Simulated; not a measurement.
# Se6Fe2Ag2Bi4, a composed functional: a self-consistent calculation at fixed positions

Program: an electronic-structure code (development build), plane waves with its own PAW datasets. The cell is a known structure type with other elements put in, at an estimated volume. It was generated, and needn't be a real material.

## Input

Lengths are in Å, energies in eV and positions fractional. Keys for the starting density, mixing and convergence are left out.

```yaml
crystal:
  lattice:
    - [7.87515189, 0.0, 0.0]
    - [0.0, 4.05589334, 0.0]
    - [-2.69212753, 0.0, 10.66263402]
  atoms:
    - { symbol: Se, position: [0.04734, 0.25, 0.1522] }
    - { symbol: Se, position: [0.95266, 0.75, 0.8478] }
    - { symbol: Se, position: [0.20156, 0.25, 0.66381] }
    - { symbol: Se, position: [0.79844, 0.75, 0.33619] }
    - { symbol: Fe, position: [0.5955, 0.25, 0.8998] }
    - { symbol: Fe, position: [0.4045, 0.75, 0.1002] }
    - { symbol: Ag, position: [0.04709, 0.25, 0.41366] }
    - { symbol: Ag, position: [0.95291, 0.75, 0.58634] }
    - { symbol: Se, position: [0.69322, 0.25, 0.587] }
    - { symbol: Se, position: [0.30678, 0.75, 0.413] }
    - { symbol: Bi, position: [0.53023, 0.25, 0.3434] }
    - { symbol: Bi, position: [0.46977, 0.75, 0.6566] }
    - { symbol: Bi, position: [0.18924, 0.25, 0.93262] }
    - { symbol: Bi, position: [0.81076, 0.75, 0.06738] }
kpoints:
  mp_grid: { grid: [3, 5, 2], shift: [0.5, 0.0, 0.0] }
magnetization:
  spin_polarized: false
scf:
  occupations: { method: methfessel_paxton, width: 0.0213 }
  lower_state_search: "off"
hamiltonian:
  pseudopotentials: { kind: paw }
  xc: { exchange: { slater: 0.51, pbe: 0.49 }, correlation: pbe }
basis:
  ecutwfc: 420
```

## Result

- Free energy: -105042.6473 eV per cell, -7503.0462 eV per atom (its zero depends on the PAW datasets)
- Energy extrapolated to zero smearing: -105042.6473 eV per cell
- Valence electrons: 226
- k-points at the start of the run: 12
- Spin: not polarised

Electrons near each atom are the smooth valence density's integral over a sphere (radii in Å: Se 1.40, Fe 1.40, Ag 1.40, Bi 1.40). The spheres may overlap, only waves up to 11 Å⁻¹ are summed, and the values aren't ionic charges.

| Atom | Electrons |
|---|---|
| Se 1 | 14.94 |
| Se 2 | 14.94 |
| Se 3 | 14.96 |
| Se 4 | 14.96 |
| Fe 5 | 14.98 |
| Fe 6 | 14.98 |
| Ag 7 | 17.97 |
| Ag 8 | 17.97 |
| Se 9 | 14.99 |
| Se 10 | 14.99 |
| Bi 11 | 12.72 |
| Bi 12 | 12.72 |
| Bi 13 | 12.74 |
| Bi 14 | 12.74 |

Long-wave Fourier components of the smooth valence density, as its integral over the cell times exp(-iG·r), in electrons:

| h k l | d, Å | Re | Im |
|---|---|---|---|
| 0 0 1 | 10.663 | -20.7 | 0.00 |
| 1 0 0 | 7.636 | 19.9 | 0.00 |
| 1 0 -1 | 7.083 | -6.55 | 0.00 |
| 1 0 1 | 5.593 | -4.53 | 0.00 |
| 0 0 2 | 5.331 | 21.1 | 0.00 |
| 1 0 -2 | 4.981 | 7.19 | 0.00 |
| 1 0 2 | 3.942 | 0.31 | 0.00 |
| 2 0 -1 | 3.911 | -12.4 | 0.00 |
| 2 0 0 | 3.818 | 18.8 | 0.00 |
| 0 1 1 | 3.791 | 5.65 | 0.00 |
| 0 1 -1 | 3.791 | -5.65 | 0.00 |
| 1 1 0 | 3.582 | -15.3 | 0.00 |
| 1 -1 0 | 3.582 | 15.3 | 0.00 |
| 1 0 -3 | 3.574 | 4.22 | 0.00 |

This state isn't known to be the ground state.
